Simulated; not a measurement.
# Na8I8Gd, revPBE: a self-consistent calculation at fixed positions

Program: an electronic-structure code (development build), plane waves with its own PAW datasets. The cell is a crystal's, with a point defect. It was generated, and needn't be a real material.

## Input

Lengths are in Å, energies in eV and positions fractional. Keys for the starting density, mixing and convergence are left out.

```yaml
crystal:
  lattice:
    - [14.787868, -0.026968, 0.022216]
    - [-0.013434, 7.409396, -0.020288]
    - [0.010469, -0.022694, 7.61826]
  atoms:
    - { symbol: Na, position: [0.127897, 0.253119, 0.245846] }
    - { symbol: Na, position: [0.629744, 0.237925, 0.25576] }
    - { symbol: Na, position: [0.368147, 0.744057, 0.253142] }
    - { symbol: Na, position: [0.871325, 0.760948, 0.259573] }
    - { symbol: Na, position: [0.128953, 0.767634, 0.76137] }
    - { symbol: Na, position: [0.622451, 0.746487, 0.754893] }
    - { symbol: Na, position: [0.378852, 0.243431, 0.744508] }
    - { symbol: Na, position: [0.86962, 0.255356, 0.75451] }
    - { symbol: I, position: [0.252219, 0.514432, 0.999461] }
    - { symbol: I, position: [0.747426, 0.510168, 0.995117] }
    - { symbol: I, position: [0.251866, 0.012887, 0.49363] }
    - { symbol: I, position: [0.74769, 0.981668, 0.495744] }
    - { symbol: I, position: [0.50328, 0.493511, 0.492823] }
    - { symbol: I, position: [0.003318, 0.512947, 0.493732] }
    - { symbol: I, position: [0.993216, 0.004288, 0.002525] }
    - { symbol: I, position: [0.504877, 0.004695, 0.990343] }
    - { symbol: Gd, position: [0.872919, 0.733442, 0.694503] }
kpoints:
  mp_grid: { grid: [2, 3, 3], shift: [0.5, 0.0, 0.0] }
magnetization:
  spin_polarized: false
scf:
  occupations: { method: methfessel_paxton, width: 0.0157 }
  lower_state_search: "off"
hamiltonian:
  pseudopotentials: { kind: paw }
  xc: revpbe
total_charge: 1
basis:
  ecutwfc: 420
```

## Result

- Free energy: -81416.6204 eV per cell, -4789.2130 eV per atom (its zero depends on the PAW datasets)
- Energy extrapolated to zero smearing: -81416.6203 eV per cell
- Valence electrons: 225
- k-points at the start of the run: 9
- Spin: not polarised

Electrons near each atom are the smooth valence density's integral over a sphere (radii in Å: Na 1.40, I 1.40, Gd 1.40). The spheres may overlap, only waves up to 11 Å⁻¹ are summed, and the values aren't ionic charges.

| Atom | Electrons |
|---|---|
| Na 1 | 8.13 |
| Na 2 | 8.13 |
| Na 3 | 8.13 |
| Na 4 | 8.20 |
| Na 5 | 8.14 |
| Na 6 | 8.16 |
| Na 7 | 8.13 |
| Na 8 | 8.17 |
| I 9 | 15.12 |
| I 10 | 15.12 |
| I 11 | 15.12 |
| I 12 | 15.15 |
| I 13 | 15.12 |
| I 14 | 15.15 |
| I 15 | 15.11 |
| I 16 | 15.12 |
| Gd 17 | 15.91 |

Long-wave Fourier components of the smooth valence density, as its integral over the cell times exp(-iG·r), in electrons:

| h k l | d, Å | Re | Im |
|---|---|---|---|
| 1 0 0 | 14.788 | 10.6 | 13.6 |
| 0 0 1 | 7.618 | -5.49 | 14.0 |
| 0 1 0 | 7.409 | -0.20 | 18.6 |
| 2 0 0 | 7.394 | -2.64 | 14.9 |
| 1 0 1 | 6.780 | -14.5 | 5.19 |
| 1 0 -1 | 6.764 | 8.26 | -11.7 |
| 1 -1 0 | 6.634 | 12.3 | -13.0 |
| 1 1 0 | 6.615 | -13.5 | 12.5 |
| 0 1 -1 | 5.327 | 14.2 | -3.40 |
| 2 0 1 | 5.313 | -13.6 | -3.89 |
| 2 0 -1 | 5.298 | 13.7 | -5.97 |
| 0 1 1 | 5.296 | -12.8 | -5.33 |
| 2 -1 0 | 5.243 | 14.5 | 2.69 |
| 2 1 0 | 5.224 | -14.0 | -4.41 |

This state isn't known to be the ground state.
